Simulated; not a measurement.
# TiSe2Li, a composed functional: a self-consistent calculation at fixed positions

Program: an electronic-structure code (development build), plane waves with its own PAW datasets. The cell is a known structure type with other elements put in, at an estimated volume. It was generated, and needn't be a real material.

## Input

Lengths are in Å, energies in eV and positions fractional. Keys for the starting density, mixing and convergence are left out.

```yaml
crystal:
  lattice:
    - [1.785102, 3.091886, 0.0]
    - [-1.785102, 3.091886, 0.0]
    - [0.0, 0.0, 6.386836]
  atoms:
    - { symbol: Ti, position: [0.0, 0.0, 0.0], spin: 1.0 }
    - { symbol: Se, position: [0.33333, 0.33334, 0.238], spin: 0.0 }
    - { symbol: Se, position: [0.66667, 0.66666, 0.762], spin: 0.0 }
    - { symbol: Li, position: [0.0, 0.0, 0.5], spin: 0.0 }
kpoints:
  mp_grid: { grid: [6, 6, 3], shift: [0, 0, 0] }
magnetization:
  spin_polarized: true
scf:
  occupations: { method: cold, width: 0.0958 }
hamiltonian:
  pseudopotentials: { kind: paw }
  xc: { exchange: pbesol, correlation: pbesol, exx: { coeff: 0.232 } }
basis:
  ecutwfc: 420
```

## Result

- Free energy: -13564.1940 eV per cell, -3391.0485 eV per atom (its zero depends on the PAW datasets)
- Energy extrapolated to zero smearing: -13564.1940 eV per cell
- Valence electrons: 47
- k-points at the start of the run: 17
- Spin: collinear
- Total spin moment of the cell: about 1.0 μB

Electrons near each atom are the smooth valence density's integral over a sphere (radii in Å: Ti 1.40, Se 1.40, Li 1.40). The spheres may overlap, only waves up to 11 Å⁻¹ are summed, and the values aren't ionic charges. The spin moments are the program's own, from other spheres that don't overlap.

| Atom | Electrons | Spin moment, μB |
|---|---|---|
| Ti 1 | 10.98 | 0.79 |
| Se 2 | 15.24 | -0.01 |
| Se 3 | 15.24 | -0.01 |
| Li 4 | 2.80 | 0.00 |

Long-wave Fourier components of the smooth valence density, as the integral over the cell of the density times exp(-iG·r), in electrons:

| h k l | d, Å | Re | Im |
|---|---|---|---|
| 0 0 1 | 6.387 | 10.1 | 0.00 |
| 0 0 2 | 3.193 | -13.1 | 0.00 |
| 0 1 0 | 3.092 | -1.84 | 0.00 |
| 1 0 0 | 3.092 | -1.84 | 0.00 |
| 1 1 0 | 3.092 | -1.84 | 0.00 |
| 0 1 1 | 2.783 | -13.7 | 0.00 |
| 0 1 -1 | 2.783 | 22.2 | 0.00 |
| 1 0 1 | 2.783 | -13.7 | 0.00 |
| 1 0 -1 | 2.783 | 22.2 | 0.00 |
| 1 1 1 | 2.783 | 22.2 | 0.00 |
| 1 1 -1 | 2.783 | -13.7 | 0.00 |
| 0 1 2 | 2.221 | 13.2 | 0.00 |
| 0 1 -2 | 2.221 | 17.7 | 0.00 |
| 1 1 2 | 2.221 | 17.7 | 0.00 |

This state isn't known to be the ground state.
